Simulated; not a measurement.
# Sr4Pd4Ag2, r2SCAN: a self-consistent calculation at fixed positions

Program: an electronic-structure code (development build), plane waves with its own PAW datasets. The cell is a known structure type with other elements put in, at an estimated volume. It was generated, and needn't be a real material.

## Input

Lengths are in Å, energies in eV and positions fractional. Keys for the starting density, mixing and convergence are left out.

```yaml
crystal:
  lattice:
    - [0.0, 6.009178, 0.0]
    - [5.221065, -3.004589, 0.0]
    - [1.955955, 0.0, -8.035839]
  atoms:
    - { symbol: Sr, position: [0.49104, 0.70288, 0.64786] }
    - { symbol: Sr, position: [0.78816, 0.29712, 0.85214] }
    - { symbol: Sr, position: [0.50896, 0.29712, 0.35214] }
    - { symbol: Sr, position: [0.21184, 0.70288, 0.14786] }
    - { symbol: Pd, position: [0.2688, 0.26626, 0.99699] }
    - { symbol: Pd, position: [0.00254, 0.73374, 0.50301] }
    - { symbol: Pd, position: [0.7312, 0.73374, 0.00301] }
    - { symbol: Pd, position: [0.99746, 0.26626, 0.49699] }
    - { symbol: Ag, position: [0.1345, 0.0, 0.75] }
    - { symbol: Ag, position: [0.8655, 0.0, 0.25] }
kpoints:
  mp_grid: { grid: [4, 4, 3], shift: [0.0, 0.5, 0.0] }
magnetization:
  spin_polarized: false
scf:
  occupations: { method: fermi_dirac }
  lower_state_search: "off"
hamiltonian:
  pseudopotentials: { kind: paw }
  xc: r2scan
basis:
  ecutwfc: 500
```

## Result

- Free energy: -57376.6758 eV per cell, -5737.6676 eV per atom (its zero depends on the PAW datasets)
- Energy extrapolated to zero smearing: -57376.6158 eV per cell
- Valence electrons: 150
- k-points at the start of the run: 16
- Spin: not polarised

Electrons near each atom are the smooth valence density's integral over a sphere (radii in Å: Sr 1.40, Pd 1.40, Ag 1.40). The spheres may overlap, only waves up to 11 Å⁻¹ are summed, and the values aren't ionic charges.

| Atom | Electrons |
|---|---|
| Sr 1 | 8.03 |
| Sr 2 | 8.03 |
| Sr 3 | 8.03 |
| Sr 4 | 8.03 |
| Pd 5 | 17.28 |
| Pd 6 | 17.28 |
| Pd 7 | 17.28 |
| Pd 8 | 17.28 |
| Ag 9 | 18.13 |
| Ag 10 | 18.13 |

Long-wave Fourier components of the smooth valence density, as its integral over the cell times exp(-iG·r), in electrons:

| h k l | d, Å | Re | Im |
|---|---|---|---|
| 1 0 0 | 5.170 | 38.1 | 0.00 |
| 1 -1 0 | 5.170 | 38.1 | 0.00 |
| 0 1 0 | 5.073 | 17.9 | 0.00 |
| 1 0 1 | 4.608 | -9.08 | 0.00 |
| 1 -1 -1 | 4.608 | 9.08 | 0.00 |
| 1 0 -1 | 4.128 | -36.9 | 0.00 |
| 1 -1 1 | 4.128 | 36.9 | 0.00 |
| 0 0 2 | 4.018 | 19.4 | 0.00 |
| 0 1 2 | 3.590 | -9.55 | 0.00 |
| 1 0 2 | 3.376 | -2.87 | 0.00 |
| 1 -1 -2 | 3.376 | -2.87 | 0.00 |
| 2 -1 0 | 3.005 | -12.8 | 0.00 |
| 1 0 -2 | 3.002 | 14.1 | 0.00 |
| 1 -1 2 | 3.002 | 14.1 | 0.00 |

This state isn't known to be the ground state.
